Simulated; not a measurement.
# O12Ba, a composed functional: a self-consistent calculation at fixed positions

Program: an electronic-structure code (development build), plane waves with its own PAW datasets. The system is an isolated atom, molecule or cluster in a periodic box.

## Input

Lengths are in Å, energies in eV and positions fractional. Keys for the starting density, mixing and convergence are left out.

```yaml
crystal:
  lattice:
    - [17.022803, 0.0, 0.0]
    - [0.0, 17.302219, 0.0]
    - [0.0, 0.0, 17.497201]
  atoms:
    - { symbol: O, position: [0.66076922, 0.542193174, 0.549974632] }
    - { symbol: O, position: [0.518383555, 0.666247508, 0.54182294] }
    - { symbol: O, position: [0.520179572, 0.530369227, 0.669966711] }
    - { symbol: O, position: [0.644033285, 0.506782023, 0.397599929] }
    - { symbol: O, position: [0.496159961, 0.631364016, 0.388732125] }
    - { symbol: O, position: [0.471195671, 0.456271155, 0.330033289] }
    - { symbol: O, position: [0.487868788, 0.372364635, 0.618415892] }
    - { symbol: O, position: [0.466251463, 0.333752492, 0.438705639] }
    - { symbol: O, position: [0.641104563, 0.38749684, 0.502976874] }
    - { symbol: O, position: [0.33923078, 0.43474619, 0.437296962] }
    - { symbol: O, position: [0.36269294, 0.484988123, 0.61622173] }
    - { symbol: O, position: [0.36767801, 0.616757398, 0.491889245] }
    - { symbol: Ba, position: [0.497415552, 0.503126024, 0.495115836] }
kpoints:
  mp_grid: { grid: [1, 1, 1], shift: [0.0, 0.0, 0.0] }
magnetization:
  spin_polarized: false
scf:
  occupations: { method: gaussian, width: 0.0756 }
  lower_state_search: "off"
hamiltonian:
  pseudopotentials: { kind: paw }
  xc: { exchange: { b88: 0.28, rpbe: 0.72 }, correlation: lda }
basis:
  ecutwfc: 420
```

## Result

- Free energy: -12889.0007 eV per cell, -991.4616 eV per atom (its zero depends on the PAW datasets)
- Energy extrapolated to zero smearing: -12888.8394 eV per cell
- Valence electrons: 82
- k-points at the start of the run: 1
- Spin: not polarised

Electrons near each atom are the smooth valence density's integral over a sphere (radii in Å: O 0.95, Ba 1.40). The spheres may overlap, only waves up to 11 Å⁻¹ are summed, and the values aren't ionic charges.

| Atom | Electrons |
|---|---|
| O 1 | 5.05 |
| O 2 | 5.06 |
| O 3 | 5.05 |
| O 4 | 5.05 |
| O 5 | 5.07 |
| O 6 | 5.06 |
| O 7 | 5.05 |
| O 8 | 5.04 |
| O 9 | 5.04 |
| O 10 | 5.05 |
| O 11 | 5.05 |
| O 12 | 5.06 |
| Ba 13 | 7.28 |

Long-wave Fourier components of the smooth valence density, as its integral over the cell times exp(-iG·r), in electrons:

| h k l | d, Å | Re | Im |
|---|---|---|---|
| 0 0 1 | 17.497 | -67.5 | -1.02 |
| 0 1 0 | 17.302 | -67.0 | -1.21 |
| 1 0 0 | 17.023 | -66.3 | -1.28 |
| 0 1 1 | 12.303 | 53.8 | 0.82 |
| 0 1 -1 | 12.303 | 54.9 | 0.05 |
| 1 0 1 | 12.201 | 53.6 | 1.18 |
| 1 0 -1 | 12.201 | 53.6 | -0.18 |
| 1 1 0 | 12.134 | 52.8 | 0.95 |
| 1 -1 0 | 12.134 | 53.5 | -0.02 |
| 1 1 1 | 9.971 | -43.1 | 0.40 |
| 1 1 -1 | 9.971 | -42.1 | 0.29 |
| 1 -1 1 | 9.971 | -42.5 | -0.35 |
| 1 -1 -1 | 9.971 | -41.1 | 0.34 |
| 0 0 2 | 8.749 | 35.1 | 2.48 |

This state isn't known to be the ground state.
